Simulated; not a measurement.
# Ce4Pd4Sn4, r2SCAN: a self-consistent calculation at fixed positions

Program: an electronic-structure code (development build), plane waves with its own PAW datasets. The cell matches entry 1527510 of the Crystallography Open Database, at 1.047 times its volume per atom.

## Input

Lengths are in Å, energies in eV and positions fractional. Keys for the starting density, mixing and convergence are left out.

```yaml
crystal:
  lattice:
    - [7.652827, 0.0, 0.0]
    - [0.0, 8.088704, 0.0]
    - [0.0, 0.0, 4.777685]
  atoms:
    - { symbol: Ce, position: [0.48789, 0.20123, 0.75] }
    - { symbol: Ce, position: [0.51211, 0.79877, 0.25] }
    - { symbol: Ce, position: [0.01211, 0.70123, 0.25] }
    - { symbol: Ce, position: [0.98789, 0.29877, 0.75] }
    - { symbol: Pd, position: [0.70069, 0.58502, 0.7559] }
    - { symbol: Pd, position: [0.29931, 0.41498, 0.2559] }
    - { symbol: Pd, position: [0.79931, 0.08502, 0.2559] }
    - { symbol: Pd, position: [0.20069, 0.91498, 0.7559] }
    - { symbol: Sn, position: [0.81342, 0.9132, 0.7533] }
    - { symbol: Sn, position: [0.18658, 0.0868, 0.2533] }
    - { symbol: Sn, position: [0.68658, 0.4132, 0.2533] }
    - { symbol: Sn, position: [0.31342, 0.5868, 0.7533] }
kpoints:
  mp_grid: { grid: [3, 3, 4], shift: [0.0, 0.5, 0.5] }
magnetization:
  spin_polarized: false
scf:
  occupations: { method: fermi_dirac }
  lower_state_search: standard
hamiltonian:
  pseudopotentials: { kind: paw }
  xc: r2scan
basis:
  ecutwfc: 500
```

## Result

- Free energy: -78466.5626 eV per cell, -6538.8802 eV per atom (its zero depends on the PAW datasets)
- Energy extrapolated to zero smearing: -78466.1799 eV per cell
- Valence electrons: 176
- k-points at the start of the run: 8
- Spin: not polarised

Electrons near each atom are the smooth valence density's integral over a sphere (radii in Å: Ce 1.40, Pd 1.40, Sn 1.40). The spheres may overlap, only waves up to 11 Å⁻¹ are summed, and the values aren't ionic charges.

| Atom | Electrons |
|---|---|
| Ce 1 | 9.22 |
| Ce 2 | 9.22 |
| Ce 3 | 9.22 |
| Ce 4 | 9.22 |
| Pd 5 | 17.30 |
| Pd 6 | 17.30 |
| Pd 7 | 17.30 |
| Pd 8 | 17.30 |
| Sn 9 | 12.37 |
| Sn 10 | 12.37 |
| Sn 11 | 12.37 |
| Sn 12 | 12.37 |

Long-wave Fourier components of the smooth valence density, as its integral over the cell times exp(-iG·r), in electrons:

| h k l | d, Å | Re | Im |
|---|---|---|---|
| 1 1 0 | 5.559 | 21.6 | 0.00 |
| 1 -1 0 | 5.559 | 21.6 | 0.00 |
| 0 1 1 | 4.114 | -24.1 | 1.53 |
| 0 1 -1 | 4.114 | 24.1 | 1.53 |
| 0 2 0 | 4.044 | 23.8 | 0.00 |
| 2 0 0 | 3.826 | -47.1 | 0.00 |
| 1 1 1 | 3.623 | 14.3 | -1.00 |
| 1 1 -1 | 3.623 | -14.3 | -1.00 |
| 1 -1 1 | 3.623 | 14.3 | -1.00 |
| 1 -1 -1 | 3.623 | -14.3 | -1.00 |
| 1 2 0 | 3.576 | 12.4 | 0.00 |
| 1 -2 0 | 3.576 | -12.4 | 0.00 |
| 2 1 0 | 3.459 | 4.88 | 0.00 |
| 2 -1 0 | 3.459 | -4.88 | 0.00 |

This state isn't known to be the ground state.
